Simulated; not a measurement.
# Cs, a composed functional: a self-consistent calculation at fixed positions

Program: an electronic-structure code (development build), plane waves with its own PAW datasets. The system is an isolated atom, molecule or cluster in a periodic box.

## Input

Lengths are in Å, energies in eV and positions fractional. Keys for the starting density, mixing and convergence are left out.

```yaml
crystal:
  lattice:
    - [10.731996, 0.0, 0.0]
    - [0.0, 9.673997, 0.0]
    - [0.0, 0.0, 10.157611]
  atoms:
    - { symbol: Cs, position: [0.229069, 0.953418, 0.782858] }
kpoints:
  mp_grid: { grid: [1, 1, 1], shift: [0.0, 0.0, 0.0] }
magnetization:
  spin_polarized: false
scf:
  occupations: { method: fermi_dirac }
  lower_state_search: "off"
hamiltonian:
  pseudopotentials: { kind: paw }
  xc: { exchange: r2scan, correlation: pbesol }
basis:
  ecutwfc: 500
```

## Result

- Free energy: -5695.3454 eV per cell, -5695.3454 eV per atom (its zero depends on the PAW datasets)
- Energy extrapolated to zero smearing: -5695.2761 eV per cell
- Valence electrons: 9
- k-points at the start of the run: 1
- Spin: not polarised

Electrons near each atom are the smooth valence density's integral over a sphere (radii in Å: Cs 1.40). The spheres may overlap, only waves up to 11 Å⁻¹ are summed, and the values aren't ionic charges.

| Atom | Electrons |
|---|---|
| Cs 1 | 6.67 |

Long-wave Fourier components of the smooth valence density, as its integral over the cell times exp(-iG·r), in electrons:

| h k l | d, Å | Re | Im |
|---|---|---|---|
| 1 0 0 | 10.732 | 1.02 | -7.74 |
| 0 0 1 | 10.158 | 1.57 | 7.50 |
| 0 1 0 | 9.674 | 7.21 | 2.17 |
| 1 0 1 | 7.377 | 6.93 | -0.52 |
| 1 0 -1 | 7.377 | -6.56 | -2.30 |
| 1 1 0 | 7.186 | 2.82 | -6.25 |
| 1 -1 0 | 7.186 | -1.10 | -6.77 |
| 0 1 1 | 7.005 | -0.58 | 6.76 |
| 0 1 -1 | 7.005 | 3.25 | -5.96 |
| 1 1 1 | 5.866 | 6.11 | 1.35 |
| 1 1 -1 | 5.866 | -5.05 | -3.69 |
| 1 -1 1 | 5.866 | 5.84 | -2.25 |
| 1 -1 -1 | 5.866 | -6.25 | -0.28 |
| 2 0 0 | 5.366 | -5.78 | -1.56 |

This state isn't known to be the ground state.
